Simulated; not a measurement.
# SnHfPd, r2SCAN: a self-consistent calculation at fixed positions

Program: an electronic-structure code (development build), plane waves with its own PAW datasets. The cell matches entry 1527754 of the Crystallography Open Database, at 1.013 times its volume per atom.

## Input

Lengths are in Å, energies in eV and positions fractional. Keys for the starting density, mixing and convergence are left out.

```yaml
crystal:
  lattice:
    - [0.0, 3.162711, 3.162711]
    - [3.162711, 0.0, 3.162711]
    - [3.162711, 3.162711, 0.0]
  atoms:
    - { symbol: Sn, position: [0.5, 0.5, 0.5] }
    - { symbol: Hf, position: [0.0, 0.0, 0.0] }
    - { symbol: Pd, position: [0.25, 0.25, 0.25] }
kpoints:
  mp_grid: { grid: [5, 5, 5], shift: [0.0, 0.0, 0.0] }
magnetization:
  spin_polarized: false
scf:
  occupations: { method: tetrahedron }
  lower_state_search: "off"
hamiltonian:
  pseudopotentials: { kind: paw }
  xc: r2scan
basis:
  ecutwfc: 500
```

## Result

- Free energy: -28759.7623 eV per cell, -9586.5874 eV per atom (its zero depends on the PAW datasets)
- Valence electrons: 58
- k-points at the start of the run: 10
- Spin: not polarised

Electrons near each atom are the smooth valence density's integral over a sphere (radii in Å: Sn 1.40, Hf 1.40, Pd 1.40). The spheres may overlap, only waves up to 11 Å⁻¹ are summed, and the values aren't ionic charges.

| Atom | Electrons |
|---|---|
| Sn 1 | 12.46 |
| Hf 2 | 23.88 |
| Pd 3 | 17.67 |

Long-wave Fourier components of the smooth valence density, as its integral over the cell times exp(-iG·r), in electrons:

| h k l | d, Å | Re | Im |
|---|---|---|---|
| 0 0 1 | 3.652 | 9.88 | -13.4 |
| 0 1 0 | 3.652 | 9.88 | -13.4 |
| 1 0 0 | 3.652 | 9.88 | -13.4 |
| 1 1 1 | 3.652 | 9.88 | 13.4 |
| 0 1 1 | 3.163 | 14.3 | 0.00 |
| 1 0 1 | 3.163 | 14.3 | 0.00 |
| 1 1 0 | 3.163 | 14.3 | 0.00 |
| 0 1 -1 | 2.236 | 28.2 | 0.00 |
| 1 0 -1 | 2.236 | 28.2 | 0.00 |
| 1 1 2 | 2.236 | 28.2 | 0.00 |
| 1 2 1 | 2.236 | 28.2 | 0.00 |
| 1 -1 0 | 2.236 | 28.2 | 0.00 |
| 2 1 1 | 2.236 | 28.2 | 0.00 |
| 0 1 2 | 1.907 | 6.62 | 6.70 |

This state isn't known to be the ground state.
